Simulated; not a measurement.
# In2Mn4, a composed functional: a self-consistent calculation at fixed positions

Program: an electronic-structure code (development build), plane waves with its own PAW datasets. The cell is a known structure type with other elements put in, at an estimated volume. It was generated, and needn't be a real material.

## Input

Lengths are in Å, energies in eV and positions fractional. Keys for the starting density, mixing and convergence are left out.

```yaml
crystal:
  lattice:
    - [0.0, 3.674963, 3.674963]
    - [3.674963, 0.0, 3.674963]
    - [3.674963, 3.674963, 0.0]
  atoms:
    - { symbol: In, position: [0.0, 0.0, 0.0] }
    - { symbol: In, position: [0.25, 0.25, 0.25] }
    - { symbol: Mn, position: [0.625, 0.625, 0.625] }
    - { symbol: Mn, position: [0.125, 0.625, 0.625] }
    - { symbol: Mn, position: [0.625, 0.625, 0.125] }
    - { symbol: Mn, position: [0.625, 0.125, 0.625] }
kpoints:
  mp_grid: { grid: [4, 4, 4], shift: [0.0, 0.0, 0.0] }
magnetization:
  spin_polarized: false
scf:
  occupations: { method: fermi_dirac }
  lower_state_search: "off"
hamiltonian:
  pseudopotentials: { kind: paw }
  xc: { exchange: r2scan, correlation: pbesol }
basis:
  ecutwfc: 500
```

## Result

- Free energy: -26867.1823 eV per cell, -4477.8637 eV per atom (its zero depends on the PAW datasets)
- Energy extrapolated to zero smearing: -26866.9938 eV per cell
- Valence electrons: 86
- k-points at the start of the run: 8
- Spin: not polarised

Electrons near each atom are the smooth valence density's integral over a sphere (radii in Å: In 1.40, Mn 1.40). The spheres may overlap, only waves up to 11 Å⁻¹ are summed, and the values aren't ionic charges.

| Atom | Electrons |
|---|---|
| In 1 | 11.42 |
| In 2 | 11.42 |
| Mn 3 | 14.48 |
| Mn 4 | 14.48 |
| Mn 5 | 14.48 |
| Mn 6 | 14.48 |

Long-wave Fourier components of the smooth valence density, as its integral over the cell times exp(-iG·r), in electrons:

| h k l | d, Å | Re | Im |
|---|---|---|---|
| 0 0 1 | 4.244 | -7.82 | 7.82 |
| 0 1 0 | 4.244 | -7.82 | 7.82 |
| 1 0 0 | 4.244 | -7.82 | 7.82 |
| 1 1 1 | 4.244 | -7.82 | -7.82 |
| 1 2 1 | 2.599 | 13.2 | 0.00 |
| 2 1 1 | 2.599 | 13.2 | 0.00 |
| 0 1 -1 | 2.599 | 13.2 | 0.00 |
| 1 0 -1 | 2.599 | 13.2 | 0.00 |
| 1 1 2 | 2.599 | 13.2 | 0.00 |
| 1 -1 0 | 2.599 | 13.2 | 0.00 |
| 0 1 2 | 2.216 | 17.1 | 17.1 |
| 0 2 1 | 2.216 | 17.1 | 17.1 |
| 1 0 2 | 2.216 | 17.1 | 17.1 |
| 1 1 -1 | 2.216 | 17.1 | -17.1 |

This state isn't known to be the ground state.
